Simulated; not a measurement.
# Li2P2O6, HSE06: a self-consistent calculation at fixed positions

Program: an electronic-structure code (development build), plane waves with its own PAW datasets. The cell is a known structure type with other elements put in, then strained and with its atoms displaced. It was generated, and needn't be a real material.

## Input

Lengths are in Å, energies in eV and positions fractional. Keys for the starting density, mixing and convergence are left out.

```yaml
crystal:
  lattice:
    - [4.415609, 2.731412, 0.02814]
    - [4.453796, -2.791989, 0.106752]
    - [2.964345, 0.038858, -4.144844]
  atoms:
    - { symbol: Li, position: [0.21681, 0.810009, 0.992619] }
    - { symbol: Li, position: [0.784946, 0.212361, 0.963298] }
    - { symbol: P, position: [0.18798, 0.16796, 0.402655] }
    - { symbol: P, position: [0.85162, 0.828846, 0.588658] }
    - { symbol: O, position: [0.805467, 0.191912, 0.46422] }
    - { symbol: O, position: [0.183999, 0.805455, 0.472412] }
    - { symbol: O, position: [0.196665, 0.156191, 0.660823] }
    - { symbol: O, position: [0.781978, 0.83886, 0.324818] }
    - { symbol: O, position: [0.290191, 0.324867, 0.07697] }
    - { symbol: O, position: [0.648232, 0.673955, 0.924827] }
kpoints:
  mp_grid: { grid: [3, 2, 3], shift: [0, 0, 0] }
magnetization:
  spin_polarized: false
scf:
  occupations: { method: gaussian, width: 0.0976 }
hamiltonian:
  pseudopotentials: { kind: paw }
  xc: hse06
basis:
  ecutwfc: 420
```

## Result

The hybrid ran on the mesh above. Its free energy and density were then corrected to a 4×4×4 mesh, by adding the change that a PBE run showed between the two meshes.

- Free energy: -5327.8674 eV per cell, -532.7867 eV per atom (its zero depends on the PAW datasets)
- Valence electrons: 52
- k-points at the start of the run: 10
- Spin: not polarised

Electrons near each atom are the smooth valence density's integral over a sphere (radii in Å: Li 1.40, P 1.39, O 0.95). The spheres may overlap, only waves up to 11 Å⁻¹ are summed, and the values aren't ionic charges.

| Atom | Electrons |
|---|---|
| Li 1 | 3.69 |
| Li 2 | 3.36 |
| P 3 | 10.13 |
| P 4 | 9.70 |
| O 5 | 5.91 |
| O 6 | 6.08 |
| O 7 | 6.22 |
| O 8 | 5.94 |
| O 9 | 6.03 |
| O 10 | 5.88 |

Long-wave Fourier components of the smooth valence density, as its integral over the cell times exp(-iG·r), in electrons:

| h k l | d, Å | Re | Im |
|---|---|---|---|
| 0 1 0 | 4.461 | 8.59 | 0.07 |
| 1 0 0 | 4.345 | 5.70 | -0.73 |
| 0 0 1 | 4.188 | -6.14 | -1.96 |
| 1 1 1 | 4.165 | 2.22 | -1.26 |
| 1 0 1 | 3.773 | -7.61 | -1.22 |
| 0 1 1 | 3.717 | -9.50 | -0.49 |
| 1 1 0 | 3.645 | -0.77 | -1.40 |
| 1 -1 0 | 2.761 | 9.97 | 1.37 |
| 0 1 -1 | 2.652 | -10.1 | 0.58 |
| 1 2 1 | 2.621 | 11.5 | 1.02 |
| 2 1 1 | 2.592 | 6.73 | 1.83 |
| 1 0 -1 | 2.584 | -9.72 | 0.35 |
| 1 1 2 | 2.548 | 11.6 | 4.05 |
| 1 -1 1 | 2.335 | 6.04 | 1.76 |

This state isn't known to be the ground state.
